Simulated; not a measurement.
# Al2S8P2Se, PBE: a self-consistent calculation at fixed positions

Program: an electronic-structure code (development build), plane waves with its own PAW datasets. The cell is a crystal's, with a point defect. It was generated, and needn't be a real material.

## Input

Lengths are in Å, energies in eV and positions fractional. Keys for the starting density, mixing and convergence are left out.

```yaml
crystal:
  lattice:
    - [5.754461, -0.142119, 0.024532]
    - [-0.143639, 5.827579, 0.04439]
    - [0.039575, 0.070852, 9.361455]
  atoms:
    - { symbol: Al, position: [0.486333, 0.986643, 0.489203] }
    - { symbol: S, position: [0.201292, 0.269408, 0.136068] }
    - { symbol: S, position: [0.802172, 0.73251, 0.120453] }
    - { symbol: S, position: [0.199025, 0.738554, 0.880246] }
    - { symbol: S, position: [0.781146, 0.247278, 0.871524] }
    - { symbol: Al, position: [0.002114, 0.98954, 0.993295] }
    - { symbol: S, position: [0.767667, 0.790984, 0.629875] }
    - { symbol: S, position: [0.28062, 0.208612, 0.632699] }
    - { symbol: S, position: [0.769647, 0.167158, 0.362976] }
    - { symbol: S, position: [0.255743, 0.809096, 0.355651] }
    - { symbol: P, position: [0.024849, 0.49826, 0.001662] }
    - { symbol: P, position: [0.014552, 0.006836, 0.497909] }
    - { symbol: Se, position: [0.126129, 0.651849, 0.602905] }
kpoints:
  mp_grid: { grid: [3, 3, 2], shift: [0.0, 0.5, 0.5] }
magnetization:
  spin_polarized: false
scf:
  occupations: { method: fermi_dirac }
  lower_state_search: "off"
hamiltonian:
  pseudopotentials: { kind: paw }
  xc: pbe
basis:
  ecutwfc: 420
```

## Result

- Free energy: -15273.0331 eV per cell, -1174.8487 eV per atom (its zero depends on the PAW datasets)
- Energy extrapolated to zero smearing: -15272.9308 eV per cell
- Valence electrons: 80
- k-points at the start of the run: 9
- Spin: not polarised

Electrons near each atom are the smooth valence density's integral over a sphere (radii in Å: Al 1.40, S 1.32, P 1.39, Se 1.40). The spheres may overlap, only waves up to 11 Å⁻¹ are summed, and the values aren't ionic charges.

| Atom | Electrons |
|---|---|
| Al 1 | 2.76 |
| S 2 | 5.35 |
| S 3 | 5.37 |
| S 4 | 5.58 |
| S 5 | 5.23 |
| Al 6 | 2.59 |
| S 7 | 5.44 |
| S 8 | 5.31 |
| S 9 | 5.42 |
| S 10 | 5.43 |
| P 11 | 5.06 |
| P 12 | 4.99 |
| Se 13 | 15.08 |

Long-wave Fourier components of the smooth valence density, as its integral over the cell times exp(-iG·r), in electrons:

| h k l | d, Å | Re | Im |
|---|---|---|---|
| 0 0 1 | 9.360 | -11.1 | 8.35 |
| 0 1 0 | 5.822 | 0.72 | 11.8 |
| 1 0 0 | 5.749 | 22.5 | -10.8 |
| 0 1 1 | 4.978 | -11.5 | -13.8 |
| 1 0 1 | 4.919 | 4.00 | 12.5 |
| 0 1 -1 | 4.910 | 1.23 | -2.92 |
| 1 0 -1 | 4.879 | -6.27 | 2.80 |
| 0 0 2 | 4.680 | 10.3 | -12.6 |
| 1 -1 0 | 4.196 | -12.6 | -2.13 |
| 1 1 0 | 3.993 | 1.80 | 14.2 |
| 1 -1 -1 | 3.835 | 2.99 | 8.88 |
| 1 -1 1 | 3.822 | 8.63 | -5.14 |
| 1 1 1 | 3.696 | -12.4 | -7.48 |
| 0 1 2 | 3.676 | 8.56 | 12.3 |

This state isn't known to be the ground state.
